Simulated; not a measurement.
# KAg2S4Li, a composed functional: a self-consistent calculation at fixed positions

Program: an electronic-structure code (development build), plane waves with its own PAW datasets. The cell is a known structure type with other elements put in, at an estimated volume. It was generated, and needn't be a real material.

## Input

Lengths are in Å, energies in eV and positions fractional. Keys for the starting density, mixing and convergence are left out.

```yaml
crystal:
  lattice:
    - [-3.299435, 3.299435, 4.043077]
    - [3.299435, -3.299435, 4.043077]
    - [3.299435, 3.299435, -4.043077]
  atoms:
    - { symbol: K, position: [0.0, 0.0, 0.0] }
    - { symbol: Ag, position: [0.75, 0.25, 0.5] }
    - { symbol: Ag, position: [0.25, 0.75, 0.5] }
    - { symbol: S, position: [0.857, 0.459, 0.0] }
    - { symbol: S, position: [0.541, 0.541, 0.398] }
    - { symbol: S, position: [0.459, 0.857, 0.0] }
    - { symbol: S, position: [0.143, 0.143, 0.602] }
    - { symbol: Li, position: [0.5, 0.5, 0.0] }
kpoints:
  mp_grid: { grid: [2, 2, 3], shift: [0, 0, 0] }
magnetization:
  spin_polarized: false
scf:
  occupations: { method: fermi_dirac }
hamiltonian:
  pseudopotentials: { kind: paw }
  xc:
    exchange: pbe
    correlation: pbe
    exx: { coeff: 0.444, omega: 0.292 }
basis:
  ecutwfc: 420
```

## Result

The hybrid ran on the mesh above. Its free energy and density were then corrected to a 4×4×4 mesh, by adding the change that a PBE run showed between the two meshes.

- Free energy: -20548.9269 eV per cell, -2568.6159 eV per atom (its zero depends on the PAW datasets)
- Valence electrons: 74
- k-points at the start of the run: 6
- Spin: not polarised

Electrons near each atom are the smooth valence density's integral over a sphere (radii in Å: K 1.40, Ag 1.40, S 1.32, Li 1.40). The spheres may overlap, only waves up to 11 Å⁻¹ are summed, and the values aren't ionic charges.

| Atom | Electrons |
|---|---|
| K 1 | 7.88 |
| Ag 2 | 18.03 |
| Ag 3 | 18.03 |
| S 4 | 5.21 |
| S 5 | 5.21 |
| S 6 | 5.21 |
| S 7 | 5.21 |
| Li 8 | 3.41 |

Long-wave Fourier components of the smooth valence density, as its integral over the cell times exp(-iG·r), in electrons:

| h k l | d, Å | Re | Im |
|---|---|---|---|
| 0 1 0 | 5.112 | 1.55 | 0.00 |
| 0 1 -1 | 5.112 | 1.55 | 0.00 |
| 1 0 0 | 5.112 | 1.55 | 0.00 |
| 1 0 -1 | 5.112 | 1.55 | 0.00 |
| 0 0 1 | 4.666 | -20.4 | 0.00 |
| 1 -1 0 | 4.666 | -20.4 | 0.00 |
| 1 1 -1 | 4.043 | -27.5 | 0.01 |
| 1 -1 1 | 3.299 | 24.5 | 0.00 |
| 1 -1 -1 | 3.299 | 24.5 | 0.00 |
| 0 2 -1 | 3.056 | 32.0 | 8.89 |
| 1 1 0 | 3.056 | 32.0 | -8.88 |
| 1 1 -2 | 3.056 | 32.0 | -8.89 |
| 2 0 -1 | 3.056 | 32.0 | 8.89 |
| 0 1 1 | 2.772 | 3.99 | 4.16 |

This state isn't known to be the ground state.
